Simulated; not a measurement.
# NiRh2Se4Lu3SnGa2Mn3, PBE: a self-consistent calculation at fixed positions

Program: an electronic-structure code (development build), plane waves with its own PAW datasets. The cell is a stack of two films. It was generated, and needn't be a real material.

## Input

Lengths are in Å, energies in eV and positions fractional. Keys for the starting density, mixing and convergence are left out.

```yaml
crystal:
  lattice:
    - [6.667733, 0.00599, -0.087678]
    - [3.166369, 5.929607, -0.058016]
    - [-0.113998, -0.024634, 8.952131]
  atoms:
    - { symbol: Ni, position: [0.435209, 0.318906, 0.16413] }
    - { symbol: Rh, position: [0.914471, 0.04197, 0.061918] }
    - { symbol: Rh, position: [0.972846, 0.598549, 0.304427] }
    - { symbol: Se, position: [0.119634, 0.30117, 0.050079] }
    - { symbol: Se, position: [0.841293, 0.326276, 0.321997] }
    - { symbol: Se, position: [0.224913, 0.781229, 0.196981] }
    - { symbol: Se, position: [0.687511, 0.84515, 0.126958] }
    - { symbol: Lu, position: [0.499776, 0.56413, 0.555956] }
    - { symbol: Lu, position: [0.437385, 0.058936, 0.565928] }
    - { symbol: Lu, position: [0.927091, 0.690468, 0.575267] }
    - { symbol: Sn, position: [0.978411, 0.080705, 0.539773] }
    - { symbol: Ga, position: [0.275097, 0.487648, 0.832603] }
    - { symbol: Ga, position: [0.604963, 0.769276, 0.836763] }
    - { symbol: Mn, position: [0.194318, 0.875121, 0.820844] }
    - { symbol: Mn, position: [0.656228, 0.101867, 0.83425] }
    - { symbol: Mn, position: [0.932026, 0.361309, 0.827186] }
kpoints:
  mp_grid: { grid: [3, 3, 2], shift: [0.5, 0.0, 0.5] }
magnetization:
  spin_polarized: false
scf:
  occupations: { method: fermi_dirac }
  lower_state_search: "off"
hamiltonian:
  pseudopotentials: { kind: paw }
  xc: pbe
basis:
  ecutwfc: 420
```

## Result

- Free energy: -110000.8642 eV per cell, -6875.0540 eV per atom (its zero depends on the PAW datasets)
- Energy extrapolated to zero smearing: -110000.4663 eV per cell
- Valence electrons: 276
- k-points at the start of the run: 9
- Spin: not polarised

Electrons near each atom are the smooth valence density's integral over a sphere (radii in Å: Ni 1.38, Rh 1.40, Se 1.40, Lu 1.40, Sn 1.40, Ga 1.40, Mn 1.40). The spheres may overlap, only waves up to 11 Å⁻¹ are summed, and the values aren't ionic charges.

| Atom | Electrons |
|---|---|
| Ni 1 | 17.18 |
| Rh 2 | 16.26 |
| Rh 3 | 16.35 |
| Se 4 | 15.07 |
| Se 5 | 15.15 |
| Se 6 | 14.97 |
| Se 7 | 14.95 |
| Lu 8 | 22.78 |
| Lu 9 | 22.85 |
| Lu 10 | 23.07 |
| Sn 11 | 12.41 |
| Ga 12 | 11.98 |
| Ga 13 | 12.16 |
| Mn 14 | 14.26 |
| Mn 15 | 14.27 |
| Mn 16 | 14.34 |

Long-wave Fourier components of the smooth valence density, as its integral over the cell times exp(-iG·r), in electrons:

| h k l | d, Å | Re | Im |
|---|---|---|---|
| 0 0 1 | 8.950 | -3.13 | 11.2 |
| 0 1 0 | 5.927 | -0.96 | 6.89 |
| 1 0 0 | 5.878 | 14.7 | 7.67 |
| 1 1 0 | 5.742 | -8.91 | 9.81 |
| 1 0 -1 | 4.959 | 8.13 | 9.37 |
| 0 1 -1 | 4.954 | 25.4 | -32.8 |
| 0 1 1 | 4.929 | 6.75 | -8.95 |
| 1 1 -1 | 4.889 | -6.17 | 13.1 |
| 1 0 1 | 4.868 | 13.1 | -26.1 |
| 1 1 1 | 4.779 | 12.3 | 6.11 |
| 0 0 2 | 4.475 | 2.59 | -33.9 |
| 1 0 -2 | 3.596 | 7.42 | -15.8 |
| 0 1 -2 | 3.581 | 6.93 | 11.6 |
| 1 1 -2 | 3.573 | -29.9 | -16.1 |

This state isn't known to be the ground state.
